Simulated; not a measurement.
# LiRu, a composed functional: a self-consistent calculation at fixed positions

Program: an electronic-structure code (development build), plane waves with its own PAW datasets. The cell is a known structure type with other elements put in, then strained and with its atoms displaced. It was generated, and needn't be a real material.

## Input

Lengths are in Å, energies in eV and positions fractional. Keys for the starting density, mixing and convergence are left out.

```yaml
crystal:
  lattice:
    - [2.844569, -0.005227, 0.026864]
    - [-0.005227, 2.895385, -0.038233]
    - [0.026864, -0.038233, 2.88651]
  atoms:
    - { symbol: Li, position: [0.839642, 0.067325, 0.002622] }
    - { symbol: Ru, position: [0.418898, 0.513776, 0.594926] }
kpoints:
  mp_grid: { grid: [6, 6, 6], shift: [0.5, 0.5, 0.5] }
magnetization:
  spin_polarized: false
scf:
  occupations: { method: fermi_dirac }
  lower_state_search: "off"
hamiltonian:
  pseudopotentials: { kind: paw }
  xc: { exchange: r2scan, correlation: pbe }
basis:
  ecutwfc: 500
```

## Result

- Free energy: -6093.5150 eV per cell, -3046.7575 eV per atom (its zero depends on the PAW datasets)
- Energy extrapolated to zero smearing: -6093.4787 eV per cell
- Valence electrons: 19
- k-points at the start of the run: 108
- Spin: not polarised

Electrons near each atom are the smooth valence density's integral over a sphere (radii in Å: Li 1.40, Ru 1.40). The spheres may overlap, only waves up to 11 Å⁻¹ are summed, and the values aren't ionic charges.

| Atom | Electrons |
|---|---|
| Li 1 | 4.03 |
| Ru 2 | 15.15 |

Long-wave Fourier components of the smooth valence density, as its integral over the cell times exp(-iG·r), in electrons:

| h k l | d, Å | Re | Im |
|---|---|---|---|
| 0 1 0 | 2.895 | -7.61 | 0.03 |
| 0 0 1 | 2.885 | -5.84 | 5.23 |
| 1 0 0 | 2.844 | -7.05 | -2.90 |
| 0 1 -1 | 2.071 | 6.72 | 2.39 |
| 1 0 1 | 2.045 | 6.78 | 0.73 |
| 1 -1 0 | 2.032 | 5.11 | 4.80 |
| 1 1 0 | 2.025 | 6.64 | 3.25 |
| 0 1 1 | 2.017 | 5.90 | -4.34 |
| 1 0 -1 | 2.007 | 3.39 | 6.49 |
| 1 -1 1 | 1.687 | -3.95 | 1.29 |
| 1 1 -1 | 1.662 | -1.04 | -2.68 |
| 1 1 1 | 1.654 | -2.82 | 1.38 |
| 1 -1 -1 | 1.637 | -1.27 | -2.33 |
| 0 2 0 | 1.447 | 3.53 | -1.36 |

This state isn't known to be the ground state.
